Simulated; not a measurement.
# Sr2NiCrO6, a composed functional: a self-consistent calculation at fixed positions

Program: an electronic-structure code (development build), plane waves with its own PAW datasets. The cell is a known structure type with other elements put in, at an estimated volume. It was generated, and needn't be a real material.

## Input

Lengths are in Å, energies in eV and positions fractional. Keys for the starting density, mixing and convergence are left out.

```yaml
crystal:
  lattice:
    - [0.0, 5.58412862, 0.0]
    - [5.58412862, 0.0, 0.0]
    - [2.79206431, 2.79206431, -3.96181626]
  atoms:
    - { symbol: Sr, position: [0.75, 0.25, 0.5] }
    - { symbol: Sr, position: [0.25, 0.75, 0.5] }
    - { symbol: Ni, position: [0.5, 0.5, 0.0] }
    - { symbol: Cr, position: [0.0, 0.0, 0.0] }
    - { symbol: O, position: [0.235, 0.235, 0.53] }
    - { symbol: O, position: [0.765, 0.765, 0.47] }
    - { symbol: O, position: [0.248, 0.248, 0.0] }
    - { symbol: O, position: [0.248, 0.752, 0.0] }
    - { symbol: O, position: [0.752, 0.752, 0.0] }
    - { symbol: O, position: [0.752, 0.248, 0.0] }
kpoints:
  mp_grid: { grid: [4, 4, 5], shift: [0.5, 0.5, 0.0] }
magnetization:
  spin_polarized: false
scf:
  occupations: { method: fermi_dirac }
  lower_state_search: "off"
hamiltonian:
  pseudopotentials: { kind: paw }
  xc:
    exchange: { pbe: { weight: 1.0, kappa: 0.58, mu: 0.1265 } }
    correlation: pbe
basis:
  ecutwfc: 420
```

## Result

- Free energy: -19475.5917 eV per cell, -1947.5592 eV per atom (its zero depends on the PAW datasets)
- Energy extrapolated to zero smearing: -19475.4872 eV per cell
- Valence electrons: 88
- k-points at the start of the run: 26
- Spin: not polarised

Electrons near each atom are the smooth valence density's integral over a sphere (radii in Å: Sr 1.40, Ni 1.38, Cr 1.40, O 0.95). The spheres may overlap, only waves up to 11 Å⁻¹ are summed, and the values aren't ionic charges.

| Atom | Electrons |
|---|---|
| Sr 1 | 8.01 |
| Sr 2 | 8.01 |
| Ni 3 | 17.88 |
| Cr 4 | 14.52 |
| O 5 | 5.59 |
| O 6 | 5.59 |
| O 7 | 5.59 |
| O 8 | 5.58 |
| O 9 | 5.59 |
| O 10 | 5.58 |

Long-wave Fourier components of the smooth valence density, as its integral over the cell times exp(-iG·r), in electrons:

| h k l | d, Å | Re | Im |
|---|---|---|---|
| 0 1 0 | 4.564 | -3.00 | 0.00 |
| 0 1 1 | 4.564 | -3.00 | 0.00 |
| 1 0 0 | 4.564 | -3.00 | 0.00 |
| 1 0 1 | 4.564 | -3.00 | 0.00 |
| 0 0 1 | 3.962 | 23.8 | 0.00 |
| 1 1 1 | 3.949 | 23.5 | 0.00 |
| 1 -1 0 | 3.949 | 23.5 | 0.00 |
| 1 1 0 | 2.797 | 21.8 | 0.00 |
| 1 1 2 | 2.797 | 21.8 | 0.00 |
| 1 -1 1 | 2.797 | 21.8 | 0.00 |
| 1 -1 -1 | 2.797 | 21.8 | 0.00 |
| 0 2 1 | 2.792 | 21.6 | 0.00 |
| 2 0 1 | 2.792 | 21.6 | 0.00 |
| 0 1 2 | 2.388 | -6.06 | 0.00 |

This state isn't known to be the ground state.
